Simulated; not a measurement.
# SnBe2I6, PBE: a self-consistent calculation at fixed positions

Program: an electronic-structure code (development build), plane waves with its own PAW datasets. The cell is a known structure type with other elements put in, then strained and with its atoms displaced. It was generated, and needn't be a real material.

## Input

Lengths are in Å, energies in eV and positions fractional. Keys for the starting density, mixing and convergence are left out.

```yaml
crystal:
  lattice:
    - [-0.01525, 5.81866, 5.535918]
    - [5.336124, 0.061682, 5.458985]
    - [5.221257, 5.626861, 0.176549]
  atoms:
    - { symbol: Sn, position: [0.003966, 0.992137, 0.997442] }
    - { symbol: Be, position: [0.245816, 0.256514, 0.254572] }
    - { symbol: Be, position: [0.749114, 0.749836, 0.752201] }
    - { symbol: I, position: [0.749969, 0.248161, 0.251388] }
    - { symbol: I, position: [0.246707, 0.747259, 0.250697] }
    - { symbol: I, position: [0.249934, 0.755682, 0.753278] }
    - { symbol: I, position: [0.751654, 0.242308, 0.761649] }
    - { symbol: I, position: [0.236008, 0.249518, 0.757119] }
    - { symbol: I, position: [0.752955, 0.755148, 0.243331] }
kpoints:
  mp_grid: { grid: [3, 3, 3], shift: [0.5, 0.5, 0.0] }
magnetization:
  spin_polarized: false
scf:
  occupations: { method: fermi_dirac }
  lower_state_search: "off"
hamiltonian:
  pseudopotentials: { kind: paw }
  xc: pbe
basis:
  ecutwfc: 420
```

## Result

- Free energy: -51280.7531 eV per cell, -5697.8615 eV per atom (its zero depends on the PAW datasets)
- Energy extrapolated to zero smearing: -51280.6275 eV per cell
- Valence electrons: 120
- k-points at the start of the run: 14
- Spin: not polarised

Electrons near each atom are the smooth valence density's integral over a sphere (radii in Å: Sn 1.40, Be 1.31, I 1.40). The spheres may overlap, only waves up to 11 Å⁻¹ are summed, and the values aren't ionic charges.

| Atom | Electrons |
|---|---|
| Sn 1 | 12.49 |
| Be 2 | 0.87 |
| Be 3 | 0.87 |
| I 4 | 15.11 |
| I 5 | 15.06 |
| I 6 | 15.17 |
| I 7 | 15.07 |
| I 8 | 15.12 |
| I 9 | 15.13 |

Long-wave Fourier components of the smooth valence density, as its integral over the cell times exp(-iG·r), in electrons:

| h k l | d, Å | Re | Im |
|---|---|---|---|
| 1 0 0 | 6.398 | 14.1 | -0.23 |
| 1 1 1 | 6.381 | 14.8 | 0.46 |
| 0 1 0 | 6.293 | 13.6 | 0.57 |
| 0 0 1 | 6.115 | 14.3 | 0.13 |
| 1 0 1 | 5.686 | 38.0 | 1.42 |
| 1 1 0 | 5.404 | 37.5 | 0.46 |
| 0 1 1 | 5.285 | 37.2 | 0.97 |
| 2 1 1 | 4.011 | -13.6 | -1.93 |
| 1 -1 0 | 3.919 | -13.6 | 0.89 |
| 0 1 -1 | 3.830 | -13.3 | -1.02 |
| 1 1 2 | 3.825 | -13.3 | 2.86 |
| 1 2 1 | 3.816 | -13.4 | 2.41 |
| 1 0 -1 | 3.742 | -13.2 | -0.53 |
| 2 0 1 | 3.451 | 8.85 | -0.16 |

This state isn't known to be the ground state.
